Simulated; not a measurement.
# Dy2Sb4Ag2, PBE +U: a self-consistent calculation at fixed positions

Program: an electronic-structure code (development build), plane waves with its own PAW datasets. The cell is strained, with displaced atoms. It was generated, and needn't be a real material.

## Input

Lengths are in Å, energies in eV and positions fractional. Keys for the starting density, mixing and convergence are left out.

```yaml
crystal:
  lattice:
    - [4.139136, -0.084322, 0.003607]
    - [-0.084322, 4.136658, -0.012518]
    - [0.00884, -0.030681, 10.617747]
  atoms:
    - { symbol: Dy, position: [0.244396, 0.23405, 0.271612], spin: 5.0 }
    - { symbol: Dy, position: [0.754346, 0.751429, 0.745884], spin: -5.0 }
    - { symbol: Sb, position: [0.245475, 0.260401, 0.818862], spin: 0.0 }
    - { symbol: Sb, position: [0.72374, 0.755694, 0.184883], spin: 0.0 }
    - { symbol: Ag, position: [0.743367, 0.242762, 0.001979], spin: 0.0 }
    - { symbol: Ag, position: [0.253757, 0.743791, 0.993135], spin: 0.0 }
    - { symbol: Sb, position: [0.747437, 0.23997, 0.505098], spin: 0.0 }
    - { symbol: Sb, position: [0.253791, 0.745532, 0.507777], spin: 0.0 }
kpoints:
  mp_grid: { grid: [4, 4, 2], shift: [0.0, 0.5, 0.5] }
magnetization:
  spin_polarized: true
scf:
  occupations: { method: fermi_dirac }
hamiltonian:
  pseudopotentials: { kind: paw }
  xc: pbe
  hubbard: { projectors: atomic, sites: [{ species: Dy, l: f, u_eff: 4.02 }] }
basis:
  ecutwfc: 420
```

## Result

- Free energy: -62332.7866 eV per cell, -7791.5983 eV per atom (its zero depends on the PAW datasets)
- Energy extrapolated to zero smearing: -62332.7353 eV per cell
- Valence electrons: 138
- k-points at the start of the run: 16
- Spin: collinear
- Total spin moment of the cell: about 0.0 μB

Electrons near each atom are the smooth valence density's integral over a sphere (radii in Å: Dy 1.40, Sb 1.40, Ag 1.40). The spheres may overlap, only waves up to 11 Å⁻¹ are summed, and the values aren't ionic charges. The spin moments are the program's own, from other spheres that don't overlap.

| Atom | Electrons | Spin moment, μB |
|---|---|---|
| Dy 1 | 17.79 | 4.96 |
| Dy 2 | 17.81 | -4.96 |
| Sb 3 | 13.35 | 0.01 |
| Sb 4 | 13.30 | -0.01 |
| Ag 5 | 18.17 | 0.00 |
| Ag 6 | 18.18 | 0.00 |
| Sb 7 | 13.23 | 0.00 |
| Sb 8 | 13.23 | 0.00 |

Long-wave Fourier components of the smooth valence density, as its integral over the cell times exp(-iG·r), in electrons:

| h k l | d, Å | Re | Im |
|---|---|---|---|
| 0 0 1 | 10.618 | 16.7 | 1.75 |
| 0 0 2 | 5.309 | 8.16 | 3.03 |
| 1 0 0 | 4.137 | -1.99 | -0.15 |
| 0 1 0 | 4.134 | 1.82 | 0.13 |
| 0 1 -1 | 3.860 | 9.90 | 3.69 |
| 1 0 1 | 3.856 | -9.88 | 3.08 |
| 1 0 -1 | 3.852 | 7.50 | -0.45 |
| 0 1 1 | 3.845 | -11.1 | -0.98 |
| 0 0 3 | 3.539 | -4.54 | 3.29 |
| 0 1 -2 | 3.271 | -18.1 | -0.50 |
| 1 0 2 | 3.265 | 18.3 | 0.82 |
| 1 0 -2 | 3.261 | -20.6 | -2.13 |
| 0 1 2 | 3.252 | 16.4 | -1.39 |
| 1 -1 0 | 2.986 | -0.55 | 3.27 |

This state isn't known to be the ground state. An open f shell has many self-consistent states, and a run often ends in a higher one.
